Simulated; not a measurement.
# As2Ti2O6, r2SCAN: a self-consistent calculation at fixed positions

Program: an electronic-structure code (development build), plane waves with its own PAW datasets. The cell is a known structure type with other elements put in, at an estimated volume. It was generated, and needn't be a real material.

## Input

Lengths are in Å, energies in eV and positions fractional. Keys for the starting density, mixing and convergence are left out.

```yaml
crystal:
  lattice:
    - [3.80476632, 3.80476632, 0.0]
    - [0.0, 3.80476632, 3.86814182]
    - [3.80476632, 0.0, 3.86814182]
  atoms:
    - { symbol: As, position: [0.0, 0.0, 0.0] }
    - { symbol: As, position: [0.5, 0.5, 0.5] }
    - { symbol: Ti, position: [0.2385, 0.2615, 0.2615], spin: 1.0 }
    - { symbol: Ti, position: [0.7385, 0.7615, 0.7615], spin: 1.0 }
    - { symbol: O, position: [0.4695, 0.0305, 0.0305] }
    - { symbol: O, position: [0.9695, 0.5305, 0.5305] }
    - { symbol: O, position: [0.4685, 0.5315, 0.0315] }
    - { symbol: O, position: [0.9685, 0.0315, 0.5315] }
    - { symbol: O, position: [0.4685, 0.0315, 0.5315] }
    - { symbol: O, position: [0.9685, 0.5315, 0.0315] }
kpoints:
  mp_grid: { grid: [4, 4, 4], shift: [0.0, 0.0, 0.0] }
magnetization:
  spin_polarized: true
scf:
  occupations: { method: fermi_dirac, width: 0.0356 }
hamiltonian:
  pseudopotentials: { kind: paw }
  xc: r2scan
basis:
  ecutwfc: 500
```

## Result

- Free energy: -18150.4174 eV per cell, -1815.0417 eV per atom (its zero depends on the PAW datasets)
- Energy extrapolated to zero smearing: -18150.4130 eV per cell
- Valence electrons: 90
- k-points at the start of the run: 36 (the crystal's symmetry wasn't imposed)
- Spin: collinear
- Total spin moment of the cell: about 0.8 μB

Electrons near each atom are the smooth valence density's integral over a sphere (radii in Å: As 1.40, Ti 1.40, O 0.95). The spheres may overlap, only waves up to 11 Å⁻¹ are summed, and the values aren't ionic charges. The spin moments are the program's own, from other spheres that don't overlap.

| Atom | Electrons | Spin moment, μB |
|---|---|---|
| As 1 | 13.34 | 0.32 |
| As 2 | 13.33 | 0.10 |
| Ti 3 | 12.46 | 0.01 |
| Ti 4 | 12.46 | 0.01 |
| O 5 | 5.74 | 0.01 |
| O 6 | 5.74 | 0.01 |
| O 7 | 5.73 | 0.01 |
| O 8 | 5.73 | 0.01 |
| O 9 | 5.73 | 0.01 |
| O 10 | 5.73 | 0.01 |

Long-wave Fourier components of the smooth valence density, as its integral over the cell times exp(-iG·r), in electrons:

| h k l | d, Å | Re | Im |
|---|---|---|---|
| 0 1 1 | 3.868 | -3.46 | 6.39 |
| 1 1 0 | 3.805 | -4.38 | 0.00 |
| 1 0 1 | 3.805 | -4.38 | 0.00 |
| 1 0 -1 | 2.712 | 23.7 | -1.25 |
| 1 1 2 | 2.712 | 23.7 | 1.25 |
| 1 2 1 | 2.712 | 23.7 | 1.25 |
| 1 -1 0 | 2.712 | 23.7 | -1.25 |
| 0 1 -1 | 2.690 | 23.1 | 0.00 |
| 2 1 1 | 2.690 | 23.1 | 0.00 |
| 0 0 2 | 2.209 | 24.1 | -6.40 |
| 0 2 0 | 2.209 | 24.1 | -6.40 |
| 2 0 0 | 2.209 | 24.1 | 6.40 |
| 2 2 2 | 2.209 | 24.1 | -6.40 |
| 0 2 2 | 1.934 | 34.8 | -15.0 |

This state isn't known to be the ground state.
